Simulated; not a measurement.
# Pr4Sn2Zn10, r2SCAN: a self-consistent calculation at fixed positions

Program: an electronic-structure code (development build), plane waves with its own PAW datasets. The cell is a slab in vacuum. It was generated, and needn't be a real material.

## Input

Lengths are in Å, energies in eV and positions fractional. Keys for the starting density, mixing and convergence are left out.

```yaml
crystal:
  lattice:
    - [8.435991, 0.0, 0.0]
    - [-0.314827, 8.994874, 0.0]
    - [0.0, 0.0, 11.842943]
  atoms:
    - { symbol: Pr, position: [0.447006, 0.767943, 0.095652] }
    - { symbol: Pr, position: [0.688024, 0.252919, 0.235796] }
    - { symbol: Pr, position: [0.07888, 0.002056, 0.146288] }
    - { symbol: Pr, position: [0.056762, 0.510323, 0.15173] }
    - { symbol: Sn, position: [0.25043, 0.758958, 0.313075] }
    - { symbol: Sn, position: [0.038907, 0.245416, 0.35196] }
    - { symbol: Zn, position: [0.697071, 0.868857, 0.215938] }
    - { symbol: Zn, position: [0.417879, 0.37929, 0.070568] }
    - { symbol: Zn, position: [0.41086, 0.088518, 0.07187] }
    - { symbol: Zn, position: [0.730636, 0.609768, 0.224015] }
    - { symbol: Zn, position: [0.426917, 0.965236, 0.291245] }
    - { symbol: Zn, position: [0.704642, 0.489656, 0.017298] }
    - { symbol: Zn, position: [0.693452, 0.038029, 0.015135] }
    - { symbol: Zn, position: [0.420868, 0.522512, 0.290348] }
    - { symbol: Zn, position: [0.777189, 0.777125, 0.000239] }
    - { symbol: Zn, position: [0.308658, 0.249332, 0.297378] }
kpoints:
  mp_grid: { grid: [2, 2, 1], shift: [0.0, 0.5, 0.0] }
magnetization:
  spin_polarized: false
scf:
  occupations: { method: fermi_dirac }
  lower_state_search: standard
hamiltonian:
  pseudopotentials: { kind: paw }
  xc: r2scan
basis:
  ecutwfc: 500
```

## Result

- Free energy: -73116.4368 eV per cell, -4569.7773 eV per atom (its zero depends on the PAW datasets)
- Energy extrapolated to zero smearing: -73115.6313 eV per cell
- Valence electrons: 200
- k-points at the start of the run: 2
- Spin: not polarised

Electrons near each atom are the smooth valence density's integral over a sphere (radii in Å: Pr 1.40, Sn 1.40, Zn 1.40). The spheres may overlap, only waves up to 11 Å⁻¹ are summed, and the values aren't ionic charges.

| Atom | Electrons |
|---|---|
| Pr 1 | 10.47 |
| Pr 2 | 10.31 |
| Pr 3 | 10.32 |
| Pr 4 | 10.31 |
| Sn 5 | 12.42 |
| Sn 6 | 12.30 |
| Zn 7 | 11.29 |
| Zn 8 | 11.07 |
| Zn 9 | 11.26 |
| Zn 10 | 11.23 |
| Zn 11 | 11.35 |
| Zn 12 | 11.06 |
| Zn 13 | 11.10 |
| Zn 14 | 11.13 |
| Zn 15 | 11.13 |
| Zn 16 | 11.31 |

Long-wave Fourier components of the smooth valence density, as its integral over the cell times exp(-iG·r), in electrons:

| h k l | d, Å | Re | Im |
|---|---|---|---|
| 0 0 1 | 11.843 | 63.0 | -131 |
| 0 1 0 | 8.995 | 4.15 | 2.75 |
| 1 0 0 | 8.431 | -36.0 | 3.42 |
| 0 1 1 | 7.163 | 3.20 | 10.9 |
| 0 1 -1 | 7.163 | 4.54 | 11.9 |
| 1 0 1 | 6.868 | -36.3 | 51.8 |
| 1 0 -1 | 6.868 | -7.13 | 9.59 |
| 1 -1 0 | 6.261 | 10.8 | 2.35 |
| 1 1 0 | 6.047 | -19.0 | -8.96 |
| 0 0 2 | 5.921 | -26.7 | -23.3 |
| 1 -1 1 | 5.535 | 14.8 | -14.3 |
| 1 -1 -1 | 5.535 | 5.55 | -10.2 |
| 1 1 1 | 5.385 | -27.0 | 19.0 |
| 1 1 -1 | 5.385 | -3.42 | 3.80 |

This state isn't known to be the ground state.
